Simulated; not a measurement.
# Au4P6, r2SCAN: a self-consistent calculation at fixed positions

Program: an electronic-structure code (development build), plane waves with its own PAW datasets. The cell is strained, with displaced atoms. It was generated, and needn't be a real material.

## Input

Lengths are in Å, energies in eV and positions fractional. Keys for the starting density, mixing and convergence are left out.

```yaml
crystal:
  lattice:
    - [5.799751, 0.031622, -0.022135]
    - [2.860937, -7.140641, -0.046483]
    - [1.475408, -0.013804, -4.324863]
  atoms:
    - { symbol: Au, position: [0.111107, 0.743431, 0.013643] }
    - { symbol: Au, position: [0.901197, 0.203337, 0.973679] }
    - { symbol: Au, position: [0.481066, 0.494862, 0.559188] }
    - { symbol: Au, position: [0.987147, 0.504765, 0.504974] }
    - { symbol: P, position: [0.67727, 0.017564, 0.543534] }
    - { symbol: P, position: [0.291811, 0.010854, 0.477957] }
    - { symbol: P, position: [0.575971, 0.263897, 0.810853] }
    - { symbol: P, position: [0.208721, 0.24514, 0.190057] }
    - { symbol: P, position: [0.47732, 0.760506, 0.20689] }
    - { symbol: P, position: [0.803196, 0.735739, 0.760324] }
kpoints:
  mp_grid: { grid: [4, 3, 4], shift: [0.5, 0.5, 0.5] }
magnetization:
  spin_polarized: false
scf:
  occupations: { method: methfessel_paxton, width: 0.0105 }
  lower_state_search: "off"
hamiltonian:
  pseudopotentials: { kind: paw }
  xc: r2scan
basis:
  ecutwfc: 500
```

## Result

- Free energy: -57207.0713 eV per cell, -5720.7071 eV per atom (its zero depends on the PAW datasets)
- Energy extrapolated to zero smearing: -57207.0713 eV per cell
- Valence electrons: 106
- k-points at the start of the run: 24
- Spin: not polarised

Electrons near each atom are the smooth valence density's integral over a sphere (radii in Å: Au 1.40, P 1.39). The spheres may overlap, only waves up to 11 Å⁻¹ are summed, and the values aren't ionic charges.

| Atom | Electrons |
|---|---|
| Au 1 | 17.90 |
| Au 2 | 18.14 |
| Au 3 | 18.33 |
| Au 4 | 18.39 |
| P 5 | 4.72 |
| P 6 | 4.89 |
| P 7 | 6.08 |
| P 8 | 5.06 |
| P 9 | 4.84 |
| P 10 | 5.60 |

Long-wave Fourier components of the smooth valence density, as the integral over the cell of the density times exp(-iG·r), in electrons:

| h k l | d, Å | Re | Im |
|---|---|---|---|
| 0 1 0 | 7.156 | -22.4 | -0.04 |
| 1 0 0 | 5.142 | 18.3 | -0.79 |
| 1 1 0 | 5.096 | 15.3 | 3.81 |
| 0 0 1 | 4.319 | -1.75 | 7.51 |
| 1 0 1 | 3.948 | 12.7 | -4.07 |
| 1 1 1 | 3.946 | 16.6 | 7.95 |
| 0 1 1 | 3.714 | 28.4 | -4.92 |
| 0 1 -1 | 3.681 | 21.4 | 5.22 |
| 1 -1 0 | 3.623 | -12.1 | 1.73 |
| 0 2 0 | 3.578 | -2.53 | -9.10 |
| 1 2 0 | 3.575 | -13.8 | -8.31 |
| 1 -1 1 | 3.113 | -8.62 | 6.60 |
| 1 2 1 | 3.111 | -6.04 | -6.25 |
| 1 0 -1 | 2.903 | 23.1 | 2.17 |

This state isn't known to be the ground state.
